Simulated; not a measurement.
# Mn4S4, a composed functional: a self-consistent calculation at fixed positions

Program: an electronic-structure code (development build), plane waves with its own PAW datasets. The cell is a known structure type with other elements put in, at an estimated volume. It was generated, and needn't be a real material.

## Input

Lengths are in Å, energies in eV and positions fractional. Keys for the starting density, mixing and convergence are left out.

```yaml
crystal:
  lattice:
    - [1.721444, 2.981626, 0.0]
    - [-1.721444, 2.981626, 0.0]
    - [0.0, 0.0, 14.642622]
  atoms:
    - { symbol: Mn, position: [0.0, 0.0, 0.075], spin: 4.5 }
    - { symbol: Mn, position: [0.0, 0.0, 0.925], spin: 4.5 }
    - { symbol: S, position: [0.3333, 0.3334, 0.65], spin: 0.0 }
    - { symbol: S, position: [0.3334, 0.3333, 0.35], spin: 0.0 }
    - { symbol: S, position: [0.6667, 0.6666, 0.15], spin: 0.0 }
    - { symbol: S, position: [0.6666, 0.6667, 0.85], spin: 0.0 }
    - { symbol: Mn, position: [0.6667, 0.6666, 0.575], spin: 4.5 }
    - { symbol: Mn, position: [0.6666, 0.6667, 0.425], spin: 4.5 }
kpoints:
  mp_grid: { grid: [6, 6, 2], shift: [0.0, 0.0, 0.0] }
magnetization:
  spin_polarized: true
scf:
  occupations: { method: fermi_dirac, width: 0.0334 }
hamiltonian:
  pseudopotentials: { kind: paw }
  xc: { exchange: r2scan, correlation: pbe }
basis:
  ecutwfc: 500
```

## Result

- Free energy: -19240.5639 eV per cell, -2405.0705 eV per atom (its zero depends on the PAW datasets)
- Energy extrapolated to zero smearing: -19240.5575 eV per cell
- Valence electrons: 84
- k-points at the start of the run: 40 (the crystal's symmetry wasn't imposed)
- Spin: collinear
- Total spin moment of the cell: about 0.0 μB

Electrons near each atom are the smooth valence density's integral over a sphere (radii in Å: Mn 1.40, S 1.32). The spheres may overlap, only waves up to 11 Å⁻¹ are summed, and the values aren't ionic charges. The spin moments are the program's own, from other spheres that don't overlap.

| Atom | Electrons | Spin moment, μB |
|---|---|---|
| Mn 1 | 14.62 | -3.52 |
| Mn 2 | 14.62 | 3.52 |
| S 3 | 5.54 | 0.06 |
| S 4 | 5.54 | -0.06 |
| S 5 | 5.54 | -0.07 |
| S 6 | 5.54 | 0.07 |
| Mn 7 | 14.62 | 3.52 |
| Mn 8 | 14.62 | -3.52 |

Long-wave Fourier components of the smooth valence density, as its integral over the cell times exp(-iG·r), in electrons:

| h k l | d, Å | Re | Im |
|---|---|---|---|
| 0 0 2 | 7.321 | 26.0 | 0.00 |
| 0 0 4 | 3.661 | -25.5 | 0.00 |
| 0 1 0 | 2.982 | 5.02 | 17.8 |
| 1 0 0 | 2.982 | 5.02 | 17.8 |
| 1 1 0 | 2.982 | 5.03 | -17.8 |
| 0 1 1 | 2.922 | 27.2 | -10.4 |
| 0 1 -1 | 2.922 | 27.2 | -10.4 |
| 1 0 1 | 2.922 | 27.2 | -10.4 |
| 1 0 -1 | 2.922 | 27.2 | -10.4 |
| 1 1 1 | 2.922 | 27.2 | 10.4 |
| 1 1 -1 | 2.922 | 27.2 | 10.4 |
| 0 1 2 | 2.761 | 7.07 | 10.0 |
| 0 1 -2 | 2.761 | 7.07 | 10.0 |
| 1 0 2 | 2.761 | 7.07 | 10.0 |

This state isn't known to be the ground state.
